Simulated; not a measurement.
# Ni4P2O8, PBE: a self-consistent calculation at fixed positions

Program: an electronic-structure code (development build), plane waves with its own PAW datasets. The cell is a known structure type with other elements put in, at an estimated volume. It was generated, and needn't be a real material.

## Input

Lengths are in Å, energies in eV and positions fractional. Keys for the starting density, mixing and convergence are left out.

```yaml
crystal:
  lattice:
    - [0.0, 4.08262014, 4.08262014]
    - [4.08262014, 0.0, 4.08262014]
    - [4.08262014, 4.08262014, 0.0]
  atoms:
    - { symbol: Ni, position: [0.625, 0.625, 0.625] }
    - { symbol: Ni, position: [0.125, 0.625, 0.625] }
    - { symbol: Ni, position: [0.625, 0.625, 0.125] }
    - { symbol: Ni, position: [0.625, 0.125, 0.625] }
    - { symbol: P, position: [0.0, 0.0, 0.0] }
    - { symbol: P, position: [0.25, 0.25, 0.25] }
    - { symbol: O, position: [0.3686, 0.3686, 0.3686] }
    - { symbol: O, position: [0.3558, 0.8814, 0.8814] }
    - { symbol: O, position: [0.3686, 0.3686, 0.8942] }
    - { symbol: O, position: [0.8814, 0.3558, 0.8814] }
    - { symbol: O, position: [0.8942, 0.3686, 0.3686] }
    - { symbol: O, position: [0.8814, 0.8814, 0.8814] }
    - { symbol: O, position: [0.3686, 0.8942, 0.3686] }
    - { symbol: O, position: [0.8814, 0.8814, 0.3558] }
kpoints:
  mp_grid: { grid: [4, 4, 4], shift: [0.0, 0.0, 0.0] }
magnetization:
  spin_polarized: true
scf:
  occupations: { method: cold, width: 0.0104 }
hamiltonian:
  pseudopotentials: { kind: paw }
  xc: pbe
basis:
  ecutwfc: 420
```

## Result

- Free energy: -29405.1811 eV per cell, -2100.3701 eV per atom (its zero depends on the PAW datasets)
- Energy extrapolated to zero smearing: -29405.1810 eV per cell
- Valence electrons: 130
- k-points at the start of the run: 8
- Spin: collinear
- Total spin moment of the cell: about 6.0 μB

Electrons near each atom are the smooth valence density's integral over a sphere (radii in Å: Ni 1.38, P 1.39, O 0.95). The spheres may overlap, only waves up to 11 Å⁻¹ are summed, and the values aren't ionic charges. The spin moments are the program's own, from other spheres that don't overlap.

| Atom | Electrons | Spin moment, μB |
|---|---|---|
| Ni 1 | 17.67 | 1.28 |
| Ni 2 | 17.67 | 1.28 |
| Ni 3 | 17.67 | 1.28 |
| Ni 4 | 17.67 | 1.28 |
| P 5 | 7.27 | 0.00 |
| P 6 | 7.27 | 0.00 |
| O 7 | 5.77 | 0.09 |
| O 8 | 5.77 | 0.09 |
| O 9 | 5.77 | 0.09 |
| O 10 | 5.77 | 0.09 |
| O 11 | 5.77 | 0.09 |
| O 12 | 5.77 | 0.09 |
| O 13 | 5.77 | 0.09 |
| O 14 | 5.77 | 0.09 |

Long-wave Fourier components of the smooth valence density, as its integral over the cell times exp(-iG·r), in electrons:

| h k l | d, Å | Re | Im |
|---|---|---|---|
| 0 0 1 | 4.714 | -17.5 | 17.5 |
| 0 1 0 | 4.714 | -17.5 | 17.5 |
| 1 0 0 | 4.714 | -17.5 | 17.5 |
| 1 1 1 | 4.714 | -17.5 | -17.5 |
| 0 1 -1 | 2.887 | 2.88 | 0.00 |
| 1 0 -1 | 2.887 | 2.88 | 0.00 |
| 1 1 2 | 2.887 | 2.88 | 0.00 |
| 1 2 1 | 2.887 | 2.88 | 0.00 |
| 1 -1 0 | 2.887 | 2.88 | 0.00 |
| 2 1 1 | 2.887 | 2.88 | 0.00 |
| 0 1 2 | 2.462 | 18.6 | 18.6 |
| 0 2 1 | 2.462 | 18.6 | 18.6 |
| 1 0 2 | 2.462 | 18.6 | 18.6 |
| 1 1 -1 | 2.462 | 18.6 | -18.6 |

This state isn't known to be the ground state.
